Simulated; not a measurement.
# Si2ErRu2, a composed functional: a self-consistent calculation at fixed positions

Program: an electronic-structure code (development build), plane waves with its own PAW datasets. The cell is a known structure type with other elements put in, at an estimated volume. It was generated, and needn't be a real material.

## Input

Lengths are in Å, energies in eV and positions fractional. Keys for the starting density, mixing and convergence are left out.

```yaml
crystal:
  lattice:
    - [0.0, 4.259214, 0.0]
    - [4.259214, 0.0, 0.0]
    - [2.129607, 2.129607, -4.970593]
  atoms:
    - { symbol: Si, position: [0.383, 0.383, 0.234] }
    - { symbol: Si, position: [0.617, 0.617, 0.766] }
    - { symbol: Er, position: [0.0, 0.0, 0.0] }
    - { symbol: Ru, position: [0.75, 0.25, 0.5] }
    - { symbol: Ru, position: [0.25, 0.75, 0.5] }
kpoints:
  mp_grid: { grid: [5, 5, 4], shift: [0.0, 0.0, 0.5] }
magnetization:
  spin_polarized: false
scf:
  occupations: { method: fermi_dirac }
  lower_state_search: "off"
hamiltonian:
  pseudopotentials: { kind: paw }
  xc: { exchange: { rpbe: 0.46, slater: 0.54 }, correlation: lyp }
basis:
  ecutwfc: 420
```

## Result

- Free energy: -24728.2881 eV per cell, -4945.6576 eV per atom (its zero depends on the PAW datasets)
- Energy extrapolated to zero smearing: -24727.9536 eV per cell
- Valence electrons: 62
- k-points at the start of the run: 30
- Spin: not polarised

Electrons near each atom are the smooth valence density's integral over a sphere (radii in Å: Si 1.40, Er 1.40, Ru 1.40). The spheres may overlap, only waves up to 11 Å⁻¹ are summed, and the values aren't ionic charges.

| Atom | Electrons |
|---|---|
| Si 1 | 3.69 |
| Si 2 | 3.69 |
| Er 3 | 19.93 |
| Ru 4 | 15.16 |
| Ru 5 | 15.16 |

Long-wave Fourier components of the smooth valence density, as its integral over the cell times exp(-iG·r), in electrons:

| h k l | d, Å | Re | Im |
|---|---|---|---|
| 0 0 1 | 4.971 | -7.52 | 0.00 |
| 0 1 0 | 3.915 | 14.0 | 0.00 |
| 0 1 1 | 3.915 | 14.0 | 0.00 |
| 1 0 0 | 3.915 | 14.0 | 0.00 |
| 1 0 1 | 3.915 | 14.0 | 0.00 |
| 1 1 1 | 3.012 | -2.61 | 0.00 |
| 1 -1 0 | 3.012 | -2.61 | 0.00 |
| 0 1 2 | 2.615 | 14.0 | 0.00 |
| 0 1 -1 | 2.615 | 14.0 | 0.00 |
| 1 0 2 | 2.615 | 14.0 | 0.00 |
| 1 0 -1 | 2.615 | 14.0 | 0.00 |
| 1 1 0 | 2.576 | 29.6 | 0.00 |
| 1 1 2 | 2.576 | 29.6 | 0.00 |
| 1 -1 1 | 2.576 | 29.6 | 0.00 |

This state isn't known to be the ground state.
